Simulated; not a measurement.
# TiS2, PBE: a self-consistent calculation at fixed positions

Program: an electronic-structure code (development build), plane waves with its own PAW datasets. The cell is a known structure type with other elements put in, at an estimated volume. It was generated, and needn't be a real material.

## Input

Lengths are in Å, energies in eV and positions fractional. Keys for the starting density, mixing and convergence are left out.

```yaml
crystal:
  lattice:
    - [3.335369, 0.0, 0.0]
    - [-1.667685, 2.888518, 0.0]
    - [0.0, 0.0, 5.781307]
  atoms:
    - { symbol: Ti, position: [0.0, 0.0, 0.0] }
    - { symbol: S, position: [0.3333, 0.6667, 0.25] }
    - { symbol: S, position: [0.6667, 0.3333, 0.75] }
kpoints:
  mp_grid: { grid: [6, 6, 3], shift: [0.0, 0.0, 0.5] }
magnetization:
  spin_polarized: false
scf:
  occupations: { method: fermi_dirac }
  lower_state_search: "off"
hamiltonian:
  pseudopotentials: { kind: paw }
  xc: pbe
basis:
  ecutwfc: 420
```

## Result

- Free energy: -4307.6355 eV per cell, -1435.8785 eV per atom (its zero depends on the PAW datasets)
- Energy extrapolated to zero smearing: -4307.6235 eV per cell
- Valence electrons: 24
- k-points at the start of the run: 34
- Spin: not polarised

Electrons near each atom are the smooth valence density's integral over a sphere (radii in Å: Ti 1.40, S 1.32). The spheres may overlap, only waves up to 11 Å⁻¹ are summed, and the values aren't ionic charges.

| Atom | Electrons |
|---|---|
| Ti 1 | 11.18 |
| S 2 | 5.38 |
| S 3 | 5.38 |

Long-wave Fourier components of the smooth valence density, as its integral over the cell times exp(-iG·r), in electrons:

| h k l | d, Å | Re | Im |
|---|---|---|---|
| 0 0 1 | 5.781 | 10.2 | 0.00 |
| 0 0 2 | 2.891 | 2.13 | 0.00 |
| 1 0 0 | 2.889 | 4.56 | 0.00 |
| 0 1 0 | 2.889 | 4.56 | 0.00 |
| 1 -1 0 | 2.889 | 4.56 | 0.00 |
| 1 0 1 | 2.584 | 2.94 | 0.00 |
| 1 0 -1 | 2.584 | 9.67 | 0.00 |
| 0 1 1 | 2.584 | 9.67 | 0.00 |
| 0 1 -1 | 2.584 | 2.94 | 0.00 |
| 1 -1 1 | 2.584 | 9.67 | 0.00 |
| 1 -1 -1 | 2.584 | 2.94 | 0.00 |
| 0 1 2 | 2.043 | 5.94 | 0.00 |
| 0 1 -2 | 2.043 | 5.69 | 0.00 |
| 1 0 2 | 2.043 | 5.69 | 0.00 |

This state isn't known to be the ground state.
